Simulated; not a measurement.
# NdI2, r2SCAN: a self-consistent calculation at fixed positions

Program: an electronic-structure code (development build), plane waves with its own PAW datasets. The cell is a known structure type with other elements put in, at an estimated volume. It was generated, and needn't be a real material.

## Input

Lengths are in Å, energies in eV and positions fractional. Keys for the starting density, mixing and convergence are left out.

```yaml
crystal:
  lattice:
    - [4.33965, 0.0, 0.0]
    - [-2.169825, 3.758252, 0.0]
    - [0.0, 0.0, 7.114523]
  atoms:
    - { symbol: Nd, position: [0.0, 0.0, 0.0] }
    - { symbol: I, position: [0.33333, 0.66667, 0.25] }
    - { symbol: I, position: [0.66667, 0.33333, 0.75] }
kpoints:
  mp_grid: { grid: [5, 5, 3], shift: [0.0, 0.0, 0.0] }
magnetization:
  spin_polarized: false
scf:
  occupations: { method: fermi_dirac }
  lower_state_search: standard
hamiltonian:
  pseudopotentials: { kind: paw }
  xc: r2scan
basis:
  ecutwfc: 500
```

## Result

- Free energy: -22403.1157 eV per cell, -7467.7052 eV per atom (its zero depends on the PAW datasets)
- Energy extrapolated to zero smearing: -22402.9339 eV per cell
- Valence electrons: 48
- k-points at the start of the run: 12
- Spin: not polarised

Electrons near each atom are the smooth valence density's integral over a sphere (radii in Å: Nd 1.40, I 1.40). The spheres may overlap, only waves up to 11 Å⁻¹ are summed, and the values aren't ionic charges.

| Atom | Electrons |
|---|---|
| Nd 1 | 11.61 |
| I 2 | 15.20 |
| I 3 | 15.20 |

Long-wave Fourier components of the smooth valence density, as the integral over the cell of the density times exp(-iG·r), in electrons:

| h k l | d, Å | Re | Im |
|---|---|---|---|
| 0 0 1 | 7.114 | 11.8 | 0.00 |
| 0 1 0 | 3.758 | -3.66 | 0.00 |
| 1 0 0 | 3.758 | -3.66 | 0.00 |
| 1 -1 0 | 3.758 | -3.66 | 0.00 |
| 0 0 2 | 3.557 | -15.1 | 0.00 |
| 1 0 1 | 3.323 | -11.7 | 0.00 |
| 1 0 -1 | 3.323 | 26.4 | 0.00 |
| 1 -1 1 | 3.323 | 26.4 | 0.00 |
| 1 -1 -1 | 3.323 | -11.7 | 0.00 |
| 0 1 1 | 3.323 | 26.4 | 0.00 |
| 0 1 -1 | 3.323 | -11.7 | 0.00 |
| 0 1 2 | 2.583 | 14.3 | 0.00 |
| 0 1 -2 | 2.583 | 14.1 | 0.00 |
| 1 0 2 | 2.583 | 14.1 | 0.00 |

This state isn't known to be the ground state. Spin polarisation was switched off, and a magnetic state may lie much lower.
